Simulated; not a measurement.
# NC3H6F, PBE: a self-consistent calculation at fixed positions

Program: an electronic-structure code (development build), plane waves with its own PAW datasets. The system is an isolated atom, molecule or cluster in a periodic box.

## Input

Lengths are in Å, energies in eV and positions fractional. Keys for the starting density, mixing and convergence are left out.

```yaml
crystal:
  lattice:
    - [12.881014, 0.0, 0.0]
    - [0.0, 13.878167, 0.0]
    - [0.0, 0.0, 14.283246]
  atoms:
    - { symbol: "N", position: [0.449464283, 0.601053017, 0.56402198] }
    - { symbol: C, position: [0.489151855, 0.494433531, 0.581708838] }
    - { symbol: C, position: [0.530602383, 0.447985647, 0.518928989] }
    - { symbol: C, position: [0.550266634, 0.487336566, 0.412977741] }
    - { symbol: H, position: [0.396488944, 0.60227056, 0.508008486] }
    - { symbol: H, position: [0.52735575, 0.631998958, 0.534311586] }
    - { symbol: H, position: [0.464628912, 0.461160644, 0.642435642] }
    - { symbol: H, position: [0.547452709, 0.368001042, 0.528626014] }
    - { symbol: H, position: [0.591773065, 0.553338126, 0.429435623] }
    - { symbol: F, position: [0.603511056, 0.416934819, 0.357564358] }
    - { symbol: H, position: [0.478020907, 0.506824924, 0.378539218] }
kpoints:
  mp_grid: { grid: [1, 1, 1], shift: [0.0, 0.0, 0.0] }
magnetization:
  spin_polarized: false
scf:
  occupations: { method: fermi_dirac, width: 0.0351 }
  lower_state_search: "off"
hamiltonian:
  pseudopotentials: { kind: paw }
  xc: pbe
basis:
  ecutwfc: 420
```

## Result

- Free energy: -2038.4519 eV per cell, -185.3138 eV per atom (its zero depends on the PAW datasets)
- Energy extrapolated to zero smearing: -2038.4519 eV per cell
- Valence electrons: 30
- k-points at the start of the run: 1
- Spin: not polarised

Electrons near each atom are the smooth valence density's integral over a sphere (radii in Å: N 1.02, C 1.06, H 0.66, F 0.96). The spheres may overlap, only waves up to 11 Å⁻¹ are summed, and the values aren't ionic charges.

| Atom | Electrons |
|---|---|
| N 1 | 5.13 |
| C 2 | 4.80 |
| C 3 | 4.70 |
| C 4 | 4.57 |
| H 5 | 0.90 |
| H 6 | 0.74 |
| H 7 | 0.94 |
| H 8 | 0.81 |
| H 9 | 0.89 |
| F 10 | 6.75 |
| H 11 | 0.88 |

Long-wave Fourier components of the smooth valence density, as its integral over the cell times exp(-iG·r), in electrons:

| h k l | d, Å | Re | Im |
|---|---|---|---|
| 0 0 1 | 14.283 | -24.5 | -2.98 |
| 0 1 0 | 13.878 | -26.3 | -1.56 |
| 1 0 0 | 12.881 | -26.9 | 4.41 |
| 0 1 1 | 9.954 | 17.8 | 3.18 |
| 0 1 -1 | 9.954 | 25.0 | -2.38 |
| 1 0 1 | 9.566 | 26.9 | -0.96 |
| 1 0 -1 | 9.566 | 17.3 | -4.63 |
| 1 1 0 | 9.441 | 27.2 | -2.95 |
| 1 -1 0 | 9.441 | 20.0 | -5.07 |
| 1 1 1 | 7.876 | -23.3 | -0.54 |
| 1 1 -1 | 7.876 | -20.9 | 5.40 |
| 1 -1 1 | 7.876 | -23.9 | 2.20 |
| 1 -1 -1 | 7.876 | -9.62 | 3.35 |
| 0 0 2 | 7.142 | 11.6 | 2.22 |

This state isn't known to be the ground state.
